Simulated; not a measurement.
# CHf, PBE: a self-consistent calculation at fixed positions

Program: an electronic-structure code (development build), plane waves with its own PAW datasets. The cell is a known structure type with other elements put in, then strained and with its atoms displaced. It was generated, and needn't be a real material.

## Input

Lengths are in Å, energies in eV and positions fractional. Keys for the starting density, mixing and convergence are left out.

```yaml
crystal:
  lattice:
    - [0.007986, 2.4227, 2.429014]
    - [2.463466, -0.01309, 2.450089]
    - [2.430118, 2.410428, 0.020258]
  atoms:
    - { symbol: C, position: [0.002877, 0.062092, 0.948887] }
    - { symbol: Hf, position: [0.495354, 0.456554, 0.552295] }
kpoints:
  mp_grid: { grid: [6, 6, 6], shift: [0.0, 0.0, 0.0] }
magnetization:
  spin_polarized: false
scf:
  occupations: { method: fermi_dirac }
  lower_state_search: "off"
hamiltonian:
  pseudopotentials: { kind: paw }
  xc: pbe
basis:
  ecutwfc: 420
```

## Result

- Free energy: -15973.5827 eV per cell, -7986.7914 eV per atom (its zero depends on the PAW datasets)
- Energy extrapolated to zero smearing: -15973.5822 eV per cell
- Valence electrons: 30
- k-points at the start of the run: 112
- Spin: not polarised

Electrons near each atom are the smooth valence density's integral over a sphere (radii in Å: C 1.06, Hf 1.40). The spheres may overlap, only waves up to 11 Å⁻¹ are summed, and the values aren't ionic charges.

| Atom | Electrons |
|---|---|
| C 1 | 3.79 |
| Hf 2 | 24.05 |

Long-wave Fourier components of the smooth valence density, as its integral over the cell times exp(-iG·r), in electrons:

| h k l | d, Å | Re | Im |
|---|---|---|---|
| 0 1 0 | 2.834 | -14.0 | -5.42 |
| 1 1 1 | 2.814 | -14.3 | 0.24 |
| 1 0 0 | 2.801 | -14.3 | -0.53 |
| 0 0 1 | 2.783 | -13.5 | 6.07 |
| 0 1 1 | 2.442 | 16.7 | -0.96 |
| 1 1 0 | 2.429 | 15.7 | 3.62 |
| 1 0 1 | 2.423 | 15.8 | -3.76 |
| 1 2 1 | 1.737 | 10.4 | 2.08 |
| 1 -1 0 | 1.729 | 10.4 | -2.12 |
| 0 1 -1 | 1.716 | 8.69 | 5.09 |
| 2 1 1 | 1.715 | 10.5 | -0.05 |
| 1 1 2 | 1.711 | 9.93 | -3.24 |
| 1 0 -1 | 1.708 | 9.86 | 3.18 |
| 0 2 1 | 1.482 | -7.17 | -1.85 |

This state isn't known to be the ground state.
